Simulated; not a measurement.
# PCuHf, PBEsol: a self-consistent calculation at fixed positions

Program: an electronic-structure code (development build), plane waves with its own PAW datasets. The cell is strained, with displaced atoms. It was generated, and needn't be a real material.

## Input

Lengths are in Å, energies in eV and positions fractional. Keys for the starting density, mixing and convergence are left out.

```yaml
crystal:
  lattice:
    - [1.884068, 3.253359, 0.002249]
    - [-1.888785, 3.256082, 0.00499]
    - [-0.004444, 0.006777, 6.117588]
  atoms:
    - { symbol: P, position: [0.346821, 0.306907, 0.216748] }
    - { symbol: Cu, position: [0.358609, 0.315003, 0.627861] }
    - { symbol: Hf, position: [0.067785, 0.936579, 0.014178] }
kpoints:
  mp_grid: { grid: [6, 6, 3], shift: [0.0, 0.5, 0.0] }
magnetization:
  spin_polarized: false
scf:
  occupations: { method: gaussian, width: 0.0147 }
  lower_state_search: "off"
hamiltonian:
  pseudopotentials: { kind: paw }
  xc: pbesol
basis:
  ecutwfc: 420
```

## Result

- Free energy: -22925.9667 eV per cell, -7641.9889 eV per atom (its zero depends on the PAW datasets)
- Energy extrapolated to zero smearing: -22925.9667 eV per cell
- Valence electrons: 50
- k-points at the start of the run: 54
- Spin: not polarised

Electrons near each atom are the smooth valence density's integral over a sphere (radii in Å: P 1.39, Cu 1.40, Hf 1.40). The spheres may overlap, only waves up to 11 Å⁻¹ are summed, and the values aren't ionic charges.

| Atom | Electrons |
|---|---|
| P 1 | 4.73 |
| Cu 2 | 18.14 |
| Hf 3 | 23.93 |

Long-wave Fourier components of the smooth valence density, as its integral over the cell times exp(-iG·r), in electrons:

| h k l | d, Å | Re | Im |
|---|---|---|---|
| 0 0 1 | 6.118 | 11.6 | 6.77 |
| 0 1 0 | 3.266 | 10.0 | -8.76 |
| 1 0 0 | 3.262 | 5.86 | -21.0 |
| 1 1 0 | 3.255 | 9.99 | 14.6 |
| 0 0 2 | 3.059 | 15.0 | -18.7 |
| 0 1 1 | 2.884 | 27.8 | 10.2 |
| 1 0 -1 | 2.879 | 15.3 | 7.34 |
| 0 1 -1 | 2.878 | 10.7 | 20.1 |
| 1 0 1 | 2.878 | 27.3 | -6.62 |
| 1 1 1 | 2.876 | 13.2 | -14.2 |
| 1 1 -1 | 2.871 | 28.9 | -3.48 |
| 0 1 2 | 2.235 | 2.21 | 8.93 |
| 1 0 -2 | 2.232 | 23.9 | -10.5 |
| 1 1 2 | 2.231 | 25.2 | 2.25 |

This state isn't known to be the ground state.
